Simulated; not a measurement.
# Tl2Cl2O8, PBE: a self-consistent calculation at fixed positions

Program: an electronic-structure code (development build), plane waves with its own PAW datasets. The cell is a slab in vacuum. It was generated, and needn't be a real material.

## Input

Lengths are in Å, energies in eV and positions fractional. Keys for the starting density, mixing and convergence are left out.

```yaml
crystal:
  lattice:
    - [5.513495, 0.0, 0.0]
    - [2.738984, -4.79374, 0.0]
    - [0.0, 0.0, 24.34931763]
  atoms:
    - { symbol: Tl, position: [0.227353, 0.230078, 0.46423757] }
    - { symbol: Tl, position: [0.883214, 0.911717, 0.65091424] }
    - { symbol: Cl, position: [0.889143, 0.906609, 0.37191839] }
    - { symbol: Cl, position: [0.575235, 0.558677, 0.55823022] }
    - { symbol: O, position: [0.07718, 0.065157, 0.3492782] }
    - { symbol: O, position: [0.743358, 0.724561, 0.53610161] }
    - { symbol: O, position: [0.084145, 0.542204, 0.34908576] }
    - { symbol: O, position: [0.73192, 0.23241, 0.53261598] }
    - { symbol: O, position: [0.553231, 0.068635, 0.35090515] }
    - { symbol: O, position: [0.224597, 0.750497, 0.53621948] }
    - { symbol: O, position: [0.892848, 0.901349, 0.44480238] }
    - { symbol: O, position: [0.57012, 0.571802, 0.62490068] }
kpoints:
  mp_grid: { grid: [4, 4, 1], shift: [0.0, 0.0, 0.0] }
magnetization:
  spin_polarized: false
scf:
  occupations: { method: fermi_dirac }
  lower_state_search: "off"
hamiltonian:
  pseudopotentials: { kind: paw }
  xc: pbe
efield:
  axis: 3
  dipole_correction: true
basis:
  ecutwfc: 420
```

## Result

- Free energy: -29561.5261 eV per cell, -2463.4605 eV per atom (its zero depends on the PAW datasets)
- Energy extrapolated to zero smearing: -29561.4658 eV per cell
- Valence electrons: 88
- k-points at the start of the run: 10
- Spin: not polarised

Electrons near each atom are the smooth valence density's integral over a sphere (radii in Å: Tl 1.40, Cl 1.28, O 0.95). The spheres may overlap, only waves up to 11 Å⁻¹ are summed, and the values aren't ionic charges.

| Atom | Electrons |
|---|---|
| Tl 1 | 11.06 |
| Tl 2 | 11.04 |
| Cl 3 | 6.93 |
| Cl 4 | 7.52 |
| O 5 | 5.39 |
| O 6 | 5.51 |
| O 7 | 5.32 |
| O 8 | 5.50 |
| O 9 | 5.45 |
| O 10 | 5.44 |
| O 11 | 5.44 |
| O 12 | 5.64 |

Long-wave Fourier components of the smooth valence density, as its integral over the cell times exp(-iG·r), in electrons:

| h k l | d, Å | Re | Im |
|---|---|---|---|
| 0 0 1 | 24.349 | -69.1 | -3.51 |
| 0 0 2 | 12.175 | 26.9 | 3.00 |
| 0 0 3 | 8.116 | 7.65 | 2.16 |
| 0 0 4 | 6.087 | -14.1 | -8.45 |
| 0 0 5 | 4.870 | -2.92 | 11.1 |
| 0 1 0 | 4.794 | 12.7 | 7.84 |
| 1 0 0 | 4.787 | 11.5 | 9.80 |
| 1 1 0 | 4.772 | 3.91 | 12.9 |
| 0 1 1 | 4.704 | -16.8 | -11.8 |
| 0 1 -1 | 4.704 | 1.62 | 1.59 |
| 1 0 1 | 4.697 | -17.2 | -13.6 |
| 1 0 -1 | 4.697 | 3.30 | 0.40 |
| 1 1 1 | 4.683 | 0.84 | 3.29 |
| 1 1 -1 | 4.683 | -6.53 | -18.2 |

This state isn't known to be the ground state.
